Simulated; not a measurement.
# Cl5HfBrTe4, a composed functional: a self-consistent calculation at fixed positions

Program: an electronic-structure code (development build), plane waves with its own PAW datasets. The cell is a crystal's, with a point defect. It was generated, and needn't be a real material.

## Input

Lengths are in Å, energies in eV and positions fractional. Keys for the starting density, mixing and convergence are left out.

```yaml
crystal:
  lattice:
    - [6.722987, -0.029816, 0.036405]
    - [0.591579, 6.751609, -0.021163]
    - [1.96053, 1.961575, 7.40343]
  atoms:
    - { symbol: Cl, position: [0.120218, 0.641509, 0.111439] }
    - { symbol: Cl, position: [0.877697, 0.350003, 0.899636] }
    - { symbol: Hf, position: [0.999148, 0.001938, 0.998345] }
    - { symbol: Cl, position: [0.209542, 0.015805, 0.69522] }
    - { symbol: Br, position: [0.78769, 0.978528, 0.303533] }
    - { symbol: Cl, position: [0.272184, 0.129536, 0.087845] }
    - { symbol: Cl, position: [0.73584, 0.865721, 0.912464] }
    - { symbol: Te, position: [0.505975, 0.417221, 0.280015] }
    - { symbol: Te, position: [0.500288, 0.580021, 0.710917] }
    - { symbol: Te, position: [0.273231, 0.677698, 0.461273] }
    - { symbol: Te, position: [0.716149, 0.316426, 0.545326] }
kpoints:
  mp_grid: { grid: [3, 3, 3], shift: [0.0, 0.0, 0.5] }
magnetization:
  spin_polarized: false
scf:
  occupations: { method: gaussian, width: 0.0577 }
  lower_state_search: "off"
hamiltonian:
  pseudopotentials: { kind: paw }
  xc:
    exchange: { pbe: { weight: 1.0, kappa: 0.663, mu: 0.1242 } }
    correlation: lda
basis:
  ecutwfc: 420
```

## Result

- Free energy: -51626.0414 eV per cell, -4693.2765 eV per atom (its zero depends on the PAW datasets)
- Energy extrapolated to zero smearing: -51626.0414 eV per cell
- Valence electrons: 132
- k-points at the start of the run: 14
- Spin: not polarised

Electrons near each atom are the smooth valence density's integral over a sphere (radii in Å: Cl 1.28, Hf 1.40, Br 1.40, Te 1.40). The spheres may overlap, only waves up to 11 Å⁻¹ are summed, and the values aren't ionic charges.

| Atom | Electrons |
|---|---|
| Cl 1 | 6.23 |
| Cl 2 | 6.26 |
| Hf 3 | 24.10 |
| Cl 4 | 6.26 |
| Br 5 | 6.21 |
| Cl 6 | 6.26 |
| Cl 7 | 6.27 |
| Te 8 | 13.99 |
| Te 9 | 14.05 |
| Te 10 | 14.00 |
| Te 11 | 14.04 |

Long-wave Fourier components of the smooth valence density, as its integral over the cell times exp(-iG·r), in electrons:

| h k l | d, Å | Re | Im |
|---|---|---|---|
| 0 0 1 | 7.400 | 6.59 | 0.46 |
| 0 1 0 | 6.533 | 0.05 | -0.61 |
| 1 0 0 | 6.505 | 0.90 | 0.33 |
| 0 1 1 | 5.663 | 32.0 | -0.05 |
| 1 0 1 | 5.595 | 30.4 | 0.81 |
| 1 1 1 | 4.763 | 12.4 | 0.13 |
| 1 1 0 | 4.649 | 60.5 | 0.58 |
| 1 -1 0 | 4.571 | 22.5 | -1.03 |
| 1 0 -1 | 4.392 | 40.7 | 0.55 |
| 0 1 -1 | 4.377 | 36.6 | -1.53 |
| 1 -1 -1 | 3.906 | 34.7 | -0.07 |
| 1 -1 1 | 3.872 | 25.6 | 1.15 |
| 0 0 2 | 3.700 | 18.2 | -2.08 |
| 0 1 2 | 3.640 | 18.3 | 1.19 |

This state isn't known to be the ground state.
